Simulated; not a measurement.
# Sn4F10Pt2, BLYP: a self-consistent calculation at fixed positions

Program: an electronic-structure code (development build), plane waves with its own PAW datasets. The cell is a known structure type with other elements put in, at an estimated volume. It was generated, and needn't be a real material.

## Input

Lengths are in Å, energies in eV and positions fractional. Keys for the starting density, mixing and convergence are left out.

```yaml
crystal:
  lattice:
    - [4.720601, 3.423466, 0.0]
    - [4.720601, -3.423466, 0.0]
    - [-0.882845, -3.423466, -7.690621]
  atoms:
    - { symbol: Sn, position: [0.70278, 0.02825, 0.67453] }
    - { symbol: Sn, position: [0.29722, 0.97175, 0.32547] }
    - { symbol: Sn, position: [0.0, 0.5, 0.5] }
    - { symbol: Sn, position: [0.5, 0.5, 0.0] }
    - { symbol: F, position: [0.7781, 0.2775, 0.5006] }
    - { symbol: F, position: [0.2219, 0.7225, 0.4994] }
    - { symbol: F, position: [0.1555, 0.3966, 0.7589] }
    - { symbol: F, position: [0.8445, 0.6034, 0.2411] }
    - { symbol: F, position: [0.0919, 0.8771, 0.7982] }
    - { symbol: F, position: [0.3247, 0.7063, 0.2018] }
    - { symbol: F, position: [0.9081, 0.1229, 0.2018] }
    - { symbol: F, position: [0.6753, 0.2937, 0.7982] }
    - { symbol: F, position: [0.6503, 0.8007, 0.8496] }
    - { symbol: F, position: [0.3497, 0.1993, 0.1504] }
    - { symbol: Pt, position: [0.6944, 0.8056, 0.5] }
    - { symbol: Pt, position: [0.3056, 0.1944, 0.5] }
kpoints:
  mp_grid: { grid: [4, 4, 3], shift: [0.5, 0.5, 0.0] }
magnetization:
  spin_polarized: false
scf:
  occupations: { method: fermi_dirac }
  lower_state_search: "off"
hamiltonian:
  pseudopotentials: { kind: paw }
  xc: blyp
basis:
  ecutwfc: 420
```

## Result

- Free energy: -57352.4766 eV per cell, -3584.5298 eV per atom (its zero depends on the PAW datasets)
- Energy extrapolated to zero smearing: -57352.4570 eV per cell
- Valence electrons: 162
- k-points at the start of the run: 24
- Spin: not polarised

Electrons near each atom are the smooth valence density's integral over a sphere (radii in Å: Sn 1.40, F 0.96, Pt 1.40). The spheres may overlap, only waves up to 11 Å⁻¹ are summed, and the values aren't ionic charges.

| Atom | Electrons |
|---|---|
| Sn 1 | 13.72 |
| Sn 2 | 13.72 |
| Sn 3 | 13.80 |
| Sn 4 | 11.76 |
| F 5 | 6.73 |
| F 6 | 6.73 |
| F 7 | 6.69 |
| F 8 | 6.69 |
| F 9 | 6.71 |
| F 10 | 6.71 |
| F 11 | 6.71 |
| F 12 | 6.71 |
| F 13 | 6.71 |
| F 14 | 6.71 |
| Pt 15 | 18.33 |
| Pt 16 | 18.33 |

Long-wave Fourier components of the smooth valence density, as its integral over the cell times exp(-iG·r), in electrons:

| h k l | d, Å | Re | Im |
|---|---|---|---|
| 0 0 1 | 7.691 | -41.2 | 0.00 |
| 0 1 0 | 5.319 | 7.42 | 0.00 |
| 1 0 -1 | 5.319 | 7.42 | 0.00 |
| 0 1 1 | 5.096 | -9.79 | 0.00 |
| 1 0 0 | 5.096 | -9.79 | 0.00 |
| 1 1 0 | 4.690 | -19.0 | 0.00 |
| 1 1 -1 | 4.224 | 60.0 | 0.00 |
| 0 1 -1 | 3.893 | -16.5 | 0.00 |
| 1 0 -2 | 3.893 | -16.5 | 0.00 |
| 0 0 2 | 3.845 | 10.7 | 0.00 |
| 1 1 1 | 3.815 | 12.8 | 0.00 |
| 0 1 2 | 3.640 | -29.1 | 0.00 |
| 1 0 1 | 3.640 | -29.1 | 0.00 |
| 1 -1 -1 | 3.424 | 31.5 | 0.00 |

This state isn't known to be the ground state.
